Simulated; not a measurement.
# Cu2SrS2, a composed functional: a self-consistent calculation at fixed positions

Program: an electronic-structure code (development build), plane waves with its own PAW datasets. The cell is a known structure type with other elements put in, then strained and with its atoms displaced. It was generated, and needn't be a real material.

## Input

Lengths are in Å, energies in eV and positions fractional. Keys for the starting density, mixing and convergence are left out.

```yaml
crystal:
  lattice:
    - [2.00708, 3.460869, 0.06205]
    - [-2.00822, 3.461527, 0.107702]
    - [-0.07558, 0.162258, 6.909795]
  atoms:
    - { symbol: Cu, position: [0.33607, 0.345764, 0.365308], spin: 1.0 }
    - { symbol: Cu, position: [0.671098, 0.69217, 0.641036], spin: 1.0 }
    - { symbol: Sr, position: [0.974499, 0.964229, 0.002059] }
    - { symbol: S, position: [0.335427, 0.354992, 0.757619] }
    - { symbol: S, position: [0.66131, 0.669131, 0.24085] }
kpoints:
  mp_grid: { grid: [3, 3, 2], shift: [0, 0, 0] }
magnetization:
  spin_polarized: true
scf:
  occupations: { method: fermi_dirac }
hamiltonian:
  pseudopotentials: { kind: paw }
  xc:
    exchange: pbe
    correlation: pbe
    exx: [{ coeff: 0.243, omega: 0.632 }, { coeff: 0.031 }]
basis:
  ecutwfc: 420
```

## Result

The hybrid ran on the mesh above. Its free energy and density were then corrected to a 5×5×3 mesh, by adding the change that a PBE run showed between the two meshes.

- Free energy: -18604.4679 eV per cell, -3720.8936 eV per atom (its zero depends on the PAW datasets)
- Valence electrons: 60
- k-points at the start of the run: 10
- Spin: collinear, with every site's spin moment under 0.01 μB

Electrons near each atom are the smooth valence density's integral over a sphere (radii in Å: Cu 1.40, Sr 1.40, S 1.32). The spheres may overlap, only waves up to 11 Å⁻¹ are summed, and the values aren't ionic charges.

| Atom | Electrons |
|---|---|
| Cu 1 | 18.36 |
| Cu 2 | 18.36 |
| Sr 3 | 8.19 |
| S 4 | 5.46 |
| S 5 | 5.46 |

Long-wave Fourier components of the smooth valence density, as its integral over the cell times exp(-iG·r), in electrons:

| h k l | d, Å | Re | Im |
|---|---|---|---|
| 0 0 1 | 6.902 | -14.4 | 0.35 |
| 1 0 0 | 3.473 | -13.4 | 1.19 |
| 0 1 0 | 3.471 | -12.6 | 3.22 |
| 1 1 0 | 3.458 | -14.3 | 4.59 |
| 0 0 2 | 3.451 | -6.14 | 0.00 |
| 0 1 1 | 3.157 | -1.66 | 2.27 |
| 1 1 1 | 3.153 | 28.4 | -2.64 |
| 1 0 1 | 3.108 | -0.73 | 1.22 |
| 1 0 -1 | 3.096 | 28.9 | 0.73 |
| 0 1 -1 | 3.049 | 28.5 | -1.34 |
| 1 1 -1 | 3.034 | 0.49 | 2.52 |
| 1 1 2 | 2.504 | -15.0 | 4.81 |
| 0 1 2 | 2.502 | 31.0 | -3.49 |
| 1 0 2 | 2.454 | 30.4 | -1.05 |

This state isn't known to be the ground state.
